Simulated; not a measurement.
# Ag2P2O7, a composed functional: a self-consistent calculation at fixed positions

Program: an electronic-structure code (development build), plane waves with its own PAW datasets. The cell is a known structure type with other elements put in, then strained and with its atoms displaced. It was generated, and needn't be a real material.

## Input

Lengths are in Å, energies in eV and positions fractional. Keys for the starting density, mixing and convergence are left out.

```yaml
crystal:
  lattice:
    - [3.590032, 4.123218, 0.018843]
    - [3.697255, -4.215169, 0.049385]
    - [1.68167, -0.004922, -4.734628]
  atoms:
    - { symbol: Ag, position: [0.305452, 0.669754, 0.482085] }
    - { symbol: Ag, position: [0.691968, 0.316062, 0.496443] }
    - { symbol: P, position: [0.215108, 0.216747, 0.090077] }
    - { symbol: P, position: [0.792862, 0.802074, 0.887871] }
    - { symbol: O, position: [0.995695, 0.999027, 4.0e-06] }
    - { symbol: O, position: [0.385499, 0.389597, 0.769127] }
    - { symbol: O, position: [0.597357, 0.60442, 0.234946] }
    - { symbol: O, position: [0.389449, 0.062706, 0.304254] }
    - { symbol: O, position: [0.948806, 0.609684, 0.692172] }
    - { symbol: O, position: [0.605798, 0.926384, 0.706711] }
    - { symbol: O, position: [0.065802, 0.386412, 0.313582] }
kpoints:
  mp_grid: { grid: [4, 4, 4], shift: [0.5, 0.5, 0.5] }
magnetization:
  spin_polarized: false
scf:
  occupations: { method: fermi_dirac }
  lower_state_search: "off"
hamiltonian:
  pseudopotentials: { kind: paw }
  xc: { exchange: r2scan, correlation: pbesol }
basis:
  ecutwfc: 500
```

## Result

- Free energy: -20729.2462 eV per cell, -1884.4769 eV per atom (its zero depends on the PAW datasets)
- Energy extrapolated to zero smearing: -20729.1915 eV per cell
- Valence electrons: 90
- k-points at the start of the run: 32
- Spin: not polarised

Electrons near each atom are the smooth valence density's integral over a sphere (radii in Å: Ag 1.40, P 1.39, O 0.95). The spheres may overlap, only waves up to 11 Å⁻¹ are summed, and the values aren't ionic charges.

| Atom | Electrons |
|---|---|
| Ag 1 | 18.47 |
| Ag 2 | 18.28 |
| P 3 | 6.17 |
| P 4 | 6.24 |
| O 5 | 5.80 |
| O 6 | 5.80 |
| O 7 | 5.72 |
| O 8 | 5.65 |
| O 9 | 5.68 |
| O 10 | 5.75 |
| O 11 | 5.70 |

Long-wave Fourier components of the smooth valence density, as its integral over the cell times exp(-iG·r), in electrons:

| h k l | d, Å | Re | Im |
|---|---|---|---|
| 0 1 0 | 5.380 | -14.3 | -0.66 |
| 1 0 0 | 5.242 | -11.3 | -1.00 |
| 0 0 1 | 4.750 | -27.5 | -1.63 |
| 1 -1 0 | 4.168 | -9.68 | 1.73 |
| 0 1 1 | 4.107 | 13.0 | 1.71 |
| 1 0 1 | 4.068 | 6.98 | 1.42 |
| 1 1 0 | 3.444 | 12.4 | 1.89 |
| 1 1 1 | 3.356 | -33.1 | -3.49 |
| 0 1 -1 | 3.187 | 20.4 | -0.36 |
| 1 0 -1 | 3.147 | 18.2 | -0.78 |
| 1 -1 1 | 3.144 | 29.0 | 0.70 |
| 1 -1 -1 | 3.122 | 27.9 | -1.31 |
| 0 2 0 | 2.690 | -3.26 | -0.44 |
| 0 2 1 | 2.641 | 6.82 | 1.77 |

This state isn't known to be the ground state.
